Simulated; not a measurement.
# Zn8Sb8, r2SCAN: a self-consistent calculation at fixed positions

Program: an electronic-structure code (development build), plane waves with its own PAW datasets. The cell is a slab in vacuum. It was generated, and needn't be a real material.

## Input

Lengths are in Å, energies in eV and positions fractional. Keys for the starting density, mixing and convergence are left out.

```yaml
crystal:
  lattice:
    - [6.408505, 0.0, 0.0]
    - [0.092178, -8.154277, 0.0]
    - [0.0, 0.0, 20.034679]
  atoms:
    - { symbol: Zn, position: [0.462656, 0.878886, 0.338488] }
    - { symbol: Zn, position: [0.05257, 0.376816, 0.243045] }
    - { symbol: Zn, position: [0.961379, 0.12759, 0.055345] }
    - { symbol: Zn, position: [0.544571, 0.640558, 0.135823] }
    - { symbol: Zn, position: [0.549442, 0.151573, 0.245757] }
    - { symbol: Zn, position: [0.967875, 0.650154, 0.333378] }
    - { symbol: Zn, position: [0.050464, 0.871593, 0.141446] }
    - { symbol: Zn, position: [0.473238, 0.368131, 0.051086] }
    - { symbol: Sb, position: [0.139155, 0.128595, 0.320044] }
    - { symbol: Sb, position: [0.35187, 0.621728, 0.257195] }
    - { symbol: Sb, position: [0.637598, 0.891174, 0.064298] }
    - { symbol: Sb, position: [0.851988, 0.390435, 0.126113] }
    - { symbol: Sb, position: [0.861247, 0.898677, 0.263307] }
    - { symbol: Sb, position: [0.638165, 0.405741, 0.321368] }
    - { symbol: Sb, position: [0.340768, 0.104253, 0.13112] }
    - { symbol: Sb, position: [0.149269, 0.610925, 0.065499] }
kpoints:
  mp_grid: { grid: [3, 3, 1], shift: [0.0, 0.5, 0.0] }
magnetization:
  spin_polarized: false
scf:
  occupations: { method: gaussian, width: 0.0205 }
  lower_state_search: "off"
hamiltonian:
  pseudopotentials: { kind: paw }
  xc: r2scan
basis:
  ecutwfc: 500
```

## Result

- Free energy: -78593.6070 eV per cell, -4912.1004 eV per atom (its zero depends on the PAW datasets)
- Energy extrapolated to zero smearing: -78593.6070 eV per cell
- Valence electrons: 216
- k-points at the start of the run: 5
- Spin: not polarised

Electrons near each atom are the smooth valence density's integral over a sphere (radii in Å: Zn 1.40, Sb 1.40). The spheres may overlap, only waves up to 11 Å⁻¹ are summed, and the values aren't ionic charges.

| Atom | Electrons |
|---|---|
| Zn 1 | 10.93 |
| Zn 2 | 11.17 |
| Zn 3 | 11.02 |
| Zn 4 | 11.17 |
| Zn 5 | 11.12 |
| Zn 6 | 11.03 |
| Zn 7 | 11.16 |
| Zn 8 | 10.94 |
| Sb 9 | 13.07 |
| Sb 10 | 13.10 |
| Sb 11 | 13.07 |
| Sb 12 | 13.12 |
| Sb 13 | 13.13 |
| Sb 14 | 13.05 |
| Sb 15 | 13.12 |
| Sb 16 | 13.04 |

Long-wave Fourier components of the smooth valence density, as its integral over the cell times exp(-iG·r), in electrons:

| h k l | d, Å | Re | Im |
|---|---|---|---|
| 0 0 1 | 20.035 | 59.3 | -159 |
| 0 0 2 | 10.017 | -47.5 | -41.6 |
| 0 1 0 | 8.154 | 0.50 | 0.76 |
| 0 1 1 | 7.553 | 0.87 | -3.33 |
| 0 1 -1 | 7.553 | -1.47 | -2.45 |
| 0 0 3 | 6.678 | 32.2 | -18.8 |
| 1 0 0 | 6.408 | 0.27 | -1.80 |
| 0 1 2 | 6.324 | -2.38 | -0.29 |
| 0 1 -2 | 6.324 | 2.44 | -0.43 |
| 1 0 1 | 6.104 | -2.45 | -1.50 |
| 1 0 -1 | 6.104 | 1.53 | 0.92 |
| 1 0 2 | 5.398 | -3.63 | 1.66 |
| 1 0 -2 | 5.398 | -1.15 | 2.55 |
| 0 1 3 | 5.167 | 3.79 | -0.89 |

This state isn't known to be the ground state.
